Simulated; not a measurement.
# Li2Cu2O6, r2SCAN +U: a self-consistent calculation at fixed positions

Program: an electronic-structure code (development build), plane waves with its own PAW datasets. The cell is a known structure type with other elements put in, at an estimated volume. It was generated, and needn't be a real material.

## Input

Lengths are in Å, energies in eV and positions fractional. Keys for the starting density, mixing and convergence are left out.

```yaml
crystal:
  lattice:
    - [5.196402, 0.0, 0.0]
    - [-2.598201, 4.50022, 0.0]
    - [-2.598201, 1.500073, 4.531956]
  atoms:
    - { symbol: Li, position: [0.25, 0.75, 0.75] }
    - { symbol: Li, position: [0.75, 0.25, 0.25] }
    - { symbol: Cu, position: [0.0, 0.0, 0.0] }
    - { symbol: Cu, position: [0.5, 0.5, 0.5] }
    - { symbol: O, position: [0.1431, 0.25, 0.2499] }
    - { symbol: O, position: [0.75, 0.6432, 0.2499] }
    - { symbol: O, position: [0.3568, 0.8569, 0.2499] }
    - { symbol: O, position: [0.8569, 0.75, 0.7501] }
    - { symbol: O, position: [0.25, 0.3568, 0.7501] }
    - { symbol: O, position: [0.6432, 0.1431, 0.7501] }
kpoints:
  mp_grid: { grid: [4, 4, 4], shift: [0.0, 0.0, 0.0] }
magnetization:
  spin_polarized: true
scf:
  occupations: { method: fermi_dirac, width: 0.0969 }
hamiltonian:
  pseudopotentials: { kind: paw }
  xc: r2scan
  hubbard:
    projectors: all-electron-ortho-atomic
    sites:
      - { species: Cu, l: d, u_eff: 1.68 }
      - { species: O, l: p, u_eff: 0.0 }
    v: [{ species: [Cu, O], l: [d, p], v: 0.76, r_cut: 2.352 }]
basis:
  ecutwfc: 500
```

## Result

- Free energy: -17073.1883 eV per cell, -1707.3188 eV per atom (its zero depends on the PAW datasets)
- Energy extrapolated to zero smearing: -17073.1291 eV per cell
- Valence electrons: 80
- k-points at the start of the run: 14
- Spin: collinear
- Total spin moment of the cell: about 4.0 μB

Electrons near each atom are the smooth valence density's integral over a sphere (radii in Å: Li 1.40, Cu 1.40, O 0.95). The spheres may overlap, only waves up to 11 Å⁻¹ are summed, and the values aren't ionic charges. The spin moments are the program's own, from other spheres that don't overlap.

| Atom | Electrons | Spin moment, μB |
|---|---|---|
| Li 1 | 2.95 | -0.01 |
| Li 2 | 2.95 | -0.01 |
| Cu 3 | 19.29 | -0.73 |
| Cu 4 | 19.30 | 0.87 |
| O 5 | 5.48 | 0.60 |
| O 6 | 5.48 | 0.60 |
| O 7 | 5.48 | 0.60 |
| O 8 | 5.48 | 0.60 |
| O 9 | 5.48 | 0.60 |
| O 10 | 5.48 | 0.60 |

Long-wave Fourier components of the smooth valence density, as its integral over the cell times exp(-iG·r), in electrons:

| h k l | d, Å | Re | Im |
|---|---|---|---|
| 0 1 1 | 3.752 | 32.6 | 0.00 |
| 1 -1 0 | 3.752 | 32.6 | 0.00 |
| 1 0 -1 | 3.752 | 32.6 | 0.00 |
| 0 1 -1 | 2.712 | 26.3 | 0.00 |
| 1 0 1 | 2.712 | 26.3 | 0.00 |
| 1 -1 -2 | 2.712 | 26.3 | 0.00 |
| 1 1 0 | 2.598 | 19.4 | 0.00 |
| 1 -2 -1 | 2.598 | 19.4 | 0.00 |
| 2 -1 -1 | 2.598 | 19.4 | 0.00 |
| 0 0 2 | 2.266 | 0.48 | 0.00 |
| 1 1 1 | 2.254 | -15.2 | 0.00 |
| 1 1 -1 | 2.254 | 15.2 | 0.00 |
| 1 -2 0 | 2.254 | -15.2 | 0.00 |
| 1 -2 -2 | 2.254 | 15.2 | 0.00 |

This state isn't known to be the ground state.
